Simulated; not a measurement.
# ScS, a composed functional: a self-consistent calculation at fixed positions

Program: an electronic-structure code (development build), plane waves with its own PAW datasets. The cell is a slab in vacuum. It was generated, and needn't be a real material.

## Input

Lengths are in Å, energies in eV and positions fractional. Keys for the starting density, mixing and convergence are left out.

```yaml
crystal:
  lattice:
    - [3.740989, 0.0, 0.0]
    - [-1.948502, 2.997118, 0.0]
    - [0.0, 0.0, 11.770509]
  atoms:
    - { symbol: Sc, position: [0.747364, 0.281521, 0.189559] }
    - { symbol: S, position: [0.069645, 0.921299, 0.065376] }
kpoints:
  mp_grid: { grid: [6, 6, 1], shift: [0.5, 0.0, 0.0] }
magnetization:
  spin_polarized: false
scf:
  occupations: { method: fermi_dirac }
  lower_state_search: "off"
hamiltonian:
  pseudopotentials: { kind: paw }
  xc: { exchange: rpw86, correlation: pbe }
basis:
  ecutwfc: 420
```

## Result

- Free energy: -3073.7029 eV per cell, -1536.8515 eV per atom (its zero depends on the PAW datasets)
- Energy extrapolated to zero smearing: -3073.6445 eV per cell
- Valence electrons: 17
- k-points at the start of the run: 18
- Spin: not polarised

Electrons near each atom are the smooth valence density's integral over a sphere (radii in Å: Sc 1.40, S 1.32). The spheres may overlap, only waves up to 11 Å⁻¹ are summed, and the values aren't ionic charges.

| Atom | Electrons |
|---|---|
| Sc 1 | 9.50 |
| S 2 | 5.32 |

Long-wave Fourier components of the smooth valence density, as its integral over the cell times exp(-iG·r), in electrons:

| h k l | d, Å | Re | Im |
|---|---|---|---|
| 0 0 1 | 11.771 | 9.14 | -11.9 |
| 0 0 2 | 5.885 | -3.21 | -9.91 |
| 0 0 3 | 3.924 | -5.81 | -0.49 |
| 1 -1 0 | 3.211 | -4.65 | -3.79 |
| 1 0 0 | 3.136 | 2.48 | 5.25 |
| 1 -1 1 | 3.097 | -3.05 | 2.52 |
| 1 -1 -1 | 3.097 | 1.36 | -7.70 |
| 1 0 1 | 3.031 | 7.57 | 0.42 |
| 1 0 -1 | 3.031 | -3.16 | 2.26 |
| 0 1 0 | 2.997 | 1.08 | -4.84 |
| 0 0 4 | 2.943 | -0.11 | 3.74 |
| 0 1 1 | 2.904 | -3.49 | -0.95 |
| 0 1 -1 | 2.904 | 6.57 | -1.37 |
| 1 -1 2 | 2.818 | 2.76 | 2.68 |

This state isn't known to be the ground state.
